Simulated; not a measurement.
# AlO6Sr2Zn, a composed functional: a self-consistent calculation at fixed positions

Program: an electronic-structure code (development build), plane waves with its own PAW datasets. The cell is a known structure type with other elements put in, then strained and with its atoms displaced. It was generated, and needn't be a real material.

## Input

Lengths are in Å, energies in eV and positions fractional. Keys for the starting density, mixing and convergence are left out.

```yaml
crystal:
  lattice:
    - [0.065432, 5.65491, -0.040938]
    - [5.841897, 0.065432, 0.041826]
    - [2.923654, 2.889544, -4.092737]
  atoms:
    - { symbol: Al, position: [0.497274, 0.504443, 0.999142] }
    - { symbol: O, position: [0.259539, 0.25627, 0.487189] }
    - { symbol: O, position: [0.745126, 0.747761, 0.505561] }
    - { symbol: O, position: [0.231031, 0.299249, 0.996118] }
    - { symbol: O, position: [0.293591, 0.769721, 0.002452] }
    - { symbol: O, position: [0.783479, 0.711942, 0.989371] }
    - { symbol: O, position: [0.702454, 0.225083, 0.00022] }
    - { symbol: Sr, position: [0.749573, 0.239964, 0.505289] }
    - { symbol: Sr, position: [0.24398, 0.74278, 0.502274] }
    - { symbol: Zn, position: [0.004475, 0.997666, 0.997506] }
kpoints:
  mp_grid: { grid: [4, 4, 5], shift: [0.5, 0.5, 0.0] }
magnetization:
  spin_polarized: false
scf:
  occupations: { method: fermi_dirac }
  lower_state_search: "off"
hamiltonian:
  pseudopotentials: { kind: paw }
  xc: { exchange: { pbe: 0.71, b88: 0.29 }, correlation: lda }
basis:
  ecutwfc: 420
```

## Result

- Free energy: -14547.8875 eV per cell, -1454.7887 eV per atom (its zero depends on the PAW datasets)
- Energy extrapolated to zero smearing: -14547.6672 eV per cell
- Valence electrons: 71
- k-points at the start of the run: 40
- Spin: not polarised

Electrons near each atom are the smooth valence density's integral over a sphere (radii in Å: Al 1.40, O 0.95, Sr 1.40, Zn 1.40). The spheres may overlap, only waves up to 11 Å⁻¹ are summed, and the values aren't ionic charges.

| Atom | Electrons |
|---|---|
| Al 1 | 3.08 |
| O 2 | 5.59 |
| O 3 | 5.59 |
| O 4 | 5.59 |
| O 5 | 5.63 |
| O 6 | 5.59 |
| O 7 | 5.58 |
| Sr 8 | 7.97 |
| Sr 9 | 7.98 |
| Zn 10 | 11.42 |

Long-wave Fourier components of the smooth valence density, as its integral over the cell times exp(-iG·r), in electrons:

| h k l | d, Å | Re | Im |
|---|---|---|---|
| 0 1 0 | 4.788 | 7.06 | 0.34 |
| 0 1 1 | 4.721 | 6.73 | 0.32 |
| 1 0 1 | 4.684 | 6.54 | -0.17 |
| 1 0 0 | 4.620 | 7.08 | -0.43 |
| 1 1 1 | 4.109 | 7.75 | -0.11 |
| 0 0 1 | 4.093 | 8.67 | 0.61 |
| 1 -1 0 | 4.016 | 7.76 | -0.01 |
| 0 2 1 | 2.920 | 10.5 | 1.08 |
| 1 1 2 | 2.900 | 7.91 | 0.23 |
| 1 1 0 | 2.899 | 7.94 | 1.74 |
| 1 -1 1 | 2.896 | 8.00 | -0.50 |
| 1 -1 -1 | 2.837 | 7.58 | -0.80 |
| 2 0 1 | 2.827 | 10.2 | 0.05 |
| 1 2 1 | 2.499 | 14.5 | 0.09 |

This state isn't known to be the ground state.
